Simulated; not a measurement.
# ZnF6Sn, r2SCAN: a self-consistent calculation at fixed positions

Program: an electronic-structure code (development build), plane waves with its own PAW datasets. The cell is a slab in vacuum. It was generated, and needn't be a real material.

## Input

Lengths are in Å, energies in eV and positions fractional. Keys for the starting density, mixing and convergence are left out.

```yaml
crystal:
  lattice:
    - [5.12721, 0.0, 0.0]
    - [0.073791, 5.334765, 0.0]
    - [0.0, 0.0, 15.818674]
  atoms:
    - { symbol: Zn, position: [0.660658, 0.334518, 0.068805] }
    - { symbol: F, position: [0.40561, 0.916258, 0.186546] }
    - { symbol: F, position: [0.304108, 0.16293, 0.033244] }
    - { symbol: F, position: [0.87234, 0.051131, 0.130607] }
    - { symbol: F, position: [0.491598, 0.366995, 0.199023] }
    - { symbol: F, position: [0.05127, 0.552448, 0.121289] }
    - { symbol: F, position: [0.480435, 0.706938, 0.022519] }
    - { symbol: Sn, position: [0.204257, 0.864336, 0.069913] }
kpoints:
  mp_grid: { grid: [4, 4, 1], shift: [0.0, 0.0, 0.0] }
magnetization:
  spin_polarized: false
scf:
  occupations: { method: fermi_dirac }
  lower_state_search: "off"
hamiltonian:
  pseudopotentials: { kind: paw }
  xc: r2scan
basis:
  ecutwfc: 500
```

## Result

- Free energy: -14218.5490 eV per cell, -1777.3186 eV per atom (its zero depends on the PAW datasets)
- Energy extrapolated to zero smearing: -14218.4928 eV per cell
- Valence electrons: 68
- k-points at the start of the run: 10
- Spin: not polarised

Electrons near each atom are the smooth valence density's integral over a sphere (radii in Å: Zn 1.40, F 0.96, Sn 1.40). The spheres may overlap, only waves up to 11 Å⁻¹ are summed, and the values aren't ionic charges.

| Atom | Electrons |
|---|---|
| Zn 1 | 10.74 |
| F 2 | 6.61 |
| F 3 | 6.85 |
| F 4 | 6.64 |
| F 5 | 6.51 |
| F 6 | 6.65 |
| F 7 | 6.82 |
| Sn 8 | 13.07 |

Long-wave Fourier components of the smooth valence density, as the integral over the cell of the density times exp(-iG·r), in electrons:

| h k l | d, Å | Re | Im |
|---|---|---|---|
| 0 0 1 | 15.819 | 51.0 | -36.3 |
| 0 0 2 | 7.909 | 17.0 | -45.2 |
| 0 1 0 | 5.335 | 5.00 | -1.30 |
| 0 0 3 | 5.273 | -4.23 | -29.8 |
| 1 0 0 | 5.127 | -12.3 | -10.2 |
| 0 1 1 | 5.055 | 1.86 | -2.51 |
| 0 1 -1 | 5.055 | 6.00 | 2.76 |
| 1 0 1 | 4.877 | -11.1 | -2.28 |
| 1 0 -1 | 4.877 | -3.38 | -14.0 |
| 0 1 2 | 4.423 | -0.06 | -1.50 |
| 0 1 -2 | 4.423 | 2.78 | 5.84 |
| 1 0 2 | 4.302 | -4.77 | -3.27 |
| 1 0 -2 | 4.302 | 3.26 | -6.19 |
| 0 0 4 | 3.955 | -4.56 | -14.3 |

This state isn't known to be the ground state.
